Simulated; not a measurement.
# Yb4Zn4Sn4, BLYP: a self-consistent calculation at fixed positions

Program: an electronic-structure code (development build), plane waves with its own PAW datasets. The cell is a slab in vacuum. It was generated, and needn't be a real material.

## Input

Lengths are in Å, energies in eV and positions fractional. Keys for the starting density, mixing and convergence are left out.

```yaml
crystal:
  lattice:
    - [4.650368, 0.0, 0.0]
    - [-0.414452, 7.688618, 0.0]
    - [0.0, 0.0, 15.455726]
  atoms:
    - { symbol: Yb, position: [0.27836, 0.277086, 0.129379] }
    - { symbol: Yb, position: [0.801309, 0.285876, 0.385227] }
    - { symbol: Yb, position: [0.247093, 0.750414, 0.128641] }
    - { symbol: Yb, position: [0.82284, 0.756699, 0.372003] }
    - { symbol: Zn, position: [0.778012, 0.056786, 0.213184] }
    - { symbol: Zn, position: [0.317874, 0.09625, 0.466621] }
    - { symbol: Zn, position: [0.754848, 0.578861, 0.054068] }
    - { symbol: Zn, position: [0.265679, 0.572092, 0.297] }
    - { symbol: Sn, position: [0.795632, 0.491406, 0.200051] }
    - { symbol: Sn, position: [0.314405, 0.532591, 0.474259] }
    - { symbol: Sn, position: [0.755153, 0.991544, 0.038541] }
    - { symbol: Sn, position: [0.327841, 0.994559, 0.299487] }
kpoints:
  mp_grid: { grid: [4, 3, 1], shift: [0.0, 0.0, 0.0] }
magnetization:
  spin_polarized: false
scf:
  occupations: { method: fermi_dirac }
  lower_state_search: "off"
hamiltonian:
  pseudopotentials: { kind: paw }
  xc: blyp
basis:
  ecutwfc: 420
```

## Result

- Free energy: -92750.5274 eV per cell, -7729.2106 eV per atom (its zero depends on the PAW datasets)
- Energy extrapolated to zero smearing: -92750.3019 eV per cell
- Valence electrons: 200
- k-points at the start of the run: 7
- Spin: not polarised

Electrons near each atom are the smooth valence density's integral over a sphere (radii in Å: Yb 1.40, Zn 1.40, Sn 1.40). The spheres may overlap, only waves up to 11 Å⁻¹ are summed, and the values aren't ionic charges.

| Atom | Electrons |
|---|---|
| Yb 1 | 22.03 |
| Yb 2 | 22.03 |
| Yb 3 | 22.07 |
| Yb 4 | 22.05 |
| Zn 5 | 11.31 |
| Zn 6 | 11.05 |
| Zn 7 | 11.27 |
| Zn 8 | 11.33 |
| Sn 9 | 12.56 |
| Sn 10 | 12.21 |
| Sn 11 | 12.19 |
| Sn 12 | 12.46 |

Long-wave Fourier components of the smooth valence density, as the integral over the cell of the density times exp(-iG·r), in electrons:

| h k l | d, Å | Re | Im |
|---|---|---|---|
| 0 0 1 | 15.456 | -2.88 | -127 |
| 0 0 2 | 7.728 | 1.91 | -3.32 |
| 0 1 0 | 7.689 | -7.75 | 3.87 |
| 0 1 1 | 6.884 | 7.75 | 12.8 |
| 0 1 -1 | 6.884 | 0.77 | 2.83 |
| 0 1 2 | 5.450 | -1.31 | 1.59 |
| 0 1 -2 | 5.450 | -1.28 | -6.29 |
| 0 0 3 | 5.152 | -7.56 | -57.2 |
| 1 0 0 | 4.644 | 2.86 | -0.28 |
| 1 0 1 | 4.447 | -0.86 | -9.07 |
| 1 0 -1 | 4.447 | -0.81 | 2.17 |
| 0 1 3 | 4.280 | 10.3 | 23.0 |
| 0 1 -3 | 4.280 | 10.8 | 8.56 |
| 1 -1 0 | 4.073 | -6.31 | -4.36 |

This state isn't known to be the ground state.
